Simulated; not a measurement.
# Co2LuSi2, PBE: a self-consistent calculation at fixed positions

Program: an electronic-structure code (development build), plane waves with its own PAW datasets. The cell is a known structure type with other elements put in, at an estimated volume. It was generated, and needn't be a real material.

## Input

Lengths are in Å, energies in eV and positions fractional. Keys for the starting density, mixing and convergence are left out.

```yaml
crystal:
  lattice:
    - [0.0, 3.792233, 0.0]
    - [3.792233, 0.0, 0.0]
    - [1.896116, 1.896116, -5.033189]
  atoms:
    - { symbol: Co, position: [0.75, 0.25, 0.5] }
    - { symbol: Co, position: [0.25, 0.75, 0.5] }
    - { symbol: Lu, position: [0.0, 0.0, 0.0] }
    - { symbol: Si, position: [0.375, 0.375, 0.25] }
    - { symbol: Si, position: [0.625, 0.625, 0.75] }
kpoints:
  mp_grid: { grid: [5, 5, 4], shift: [0.5, 0.5, 0.0] }
magnetization:
  spin_polarized: false
scf:
  occupations: { method: fermi_dirac }
  lower_state_search: "off"
hamiltonian:
  pseudopotentials: { kind: paw }
  xc: pbe
basis:
  ecutwfc: 420
```

## Result

- Free energy: -26260.3485 eV per cell, -5252.0697 eV per atom (its zero depends on the PAW datasets)
- Energy extrapolated to zero smearing: -26260.3061 eV per cell
- Valence electrons: 67
- k-points at the start of the run: 33
- Spin: not polarised

Electrons near each atom are the smooth valence density's integral over a sphere (radii in Å: Co 1.39, Lu 1.40, Si 1.40). The spheres may overlap, only waves up to 11 Å⁻¹ are summed, and the values aren't ionic charges.

| Atom | Electrons |
|---|---|
| Co 1 | 17.17 |
| Co 2 | 17.17 |
| Lu 3 | 22.95 |
| Si 4 | 3.87 |
| Si 5 | 3.87 |

Long-wave Fourier components of the smooth valence density, as its integral over the cell times exp(-iG·r), in electrons:

| h k l | d, Å | Re | Im |
|---|---|---|---|
| 0 0 1 | 5.033 | -8.97 | 0.00 |
| 0 1 0 | 3.549 | 16.5 | 0.00 |
| 0 1 1 | 3.549 | 16.5 | 0.00 |
| 1 0 0 | 3.549 | 16.5 | 0.00 |
| 1 0 1 | 3.549 | 16.5 | 0.00 |
| 1 1 1 | 2.682 | -6.26 | 0.00 |
| 1 -1 0 | 2.682 | -6.27 | 0.00 |
| 0 0 2 | 2.517 | 36.8 | 0.00 |
| 0 1 -1 | 2.513 | 16.1 | 0.00 |
| 1 0 2 | 2.513 | 16.1 | 0.00 |
| 1 0 -1 | 2.513 | 16.1 | 0.00 |
| 0 1 2 | 2.513 | 16.1 | 0.00 |
| 1 1 0 | 2.367 | 36.3 | 0.00 |
| 1 1 2 | 2.367 | 36.3 | 0.00 |

This state isn't known to be the ground state.
